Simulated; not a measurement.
# InNSc3, PBE: a self-consistent calculation at fixed positions

Program: an electronic-structure code (development build), plane waves with its own PAW datasets. The cell matches entry 1533894 of the Crystallography Open Database, at 1.039 times its volume per atom.

## Input

Lengths are in Å, energies in eV and positions fractional. Keys for the starting density, mixing and convergence are left out.

```yaml
crystal:
  lattice:
    - [4.505009, 0.0, 0.0]
    - [0.0, 4.505009, 0.0]
    - [0.0, 0.0, 4.505009]
  atoms:
    - { symbol: In, position: [0.0, 0.0, 0.0] }
    - { symbol: "N", position: [0.5, 0.5, 0.5] }
    - { symbol: Sc, position: [0.5, 0.5, 0.0] }
    - { symbol: Sc, position: [0.0, 0.5, 0.5] }
    - { symbol: Sc, position: [0.5, 0.0, 0.5] }
kpoints:
  mp_grid: { grid: [4, 4, 4], shift: [0.0, 0.0, 0.0] }
magnetization:
  spin_polarized: false
scf:
  occupations: { method: fermi_dirac, width: 0.0414 }
  lower_state_search: "off"
hamiltonian:
  pseudopotentials: { kind: paw }
  xc: pbe
basis:
  ecutwfc: 420
```

## Result

- Free energy: -12394.8774 eV per cell, -2478.9755 eV per atom (its zero depends on the PAW datasets)
- Energy extrapolated to zero smearing: -12394.8674 eV per cell
- Valence electrons: 51
- k-points at the start of the run: 10
- Spin: not polarised

Electrons near each atom are the smooth valence density's integral over a sphere (radii in Å: In 1.40, N 1.02, Sc 1.40). The spheres may overlap, only waves up to 11 Å⁻¹ are summed, and the values aren't ionic charges.

| Atom | Electrons |
|---|---|
| In 1 | 11.62 |
| N 2 | 4.88 |
| Sc 3 | 9.65 |
| Sc 4 | 9.65 |
| Sc 5 | 9.65 |

Long-wave Fourier components of the smooth valence density, as its integral over the cell times exp(-iG·r), in electrons:

| h k l | d, Å | Re | Im |
|---|---|---|---|
| 0 0 1 | 4.505 | -2.53 | 0.00 |
| 0 1 0 | 4.505 | -2.53 | 0.00 |
| 1 0 0 | 4.505 | -2.53 | 0.00 |
| 0 1 1 | 3.186 | 4.98 | 0.00 |
| 0 1 -1 | 3.186 | 4.98 | 0.00 |
| 1 0 1 | 3.186 | 4.98 | 0.00 |
| 1 0 -1 | 3.186 | 4.98 | 0.00 |
| 1 1 0 | 3.186 | 4.98 | 0.00 |
| 1 -1 0 | 3.186 | 4.98 | 0.00 |
| 1 1 1 | 2.601 | 20.1 | 0.00 |
| 1 1 -1 | 2.601 | 20.1 | 0.00 |
| 1 -1 1 | 2.601 | 20.1 | 0.00 |
| 1 -1 -1 | 2.601 | 20.1 | 0.00 |
| 0 0 2 | 2.252 | 22.3 | 0.00 |

This state isn't known to be the ground state.
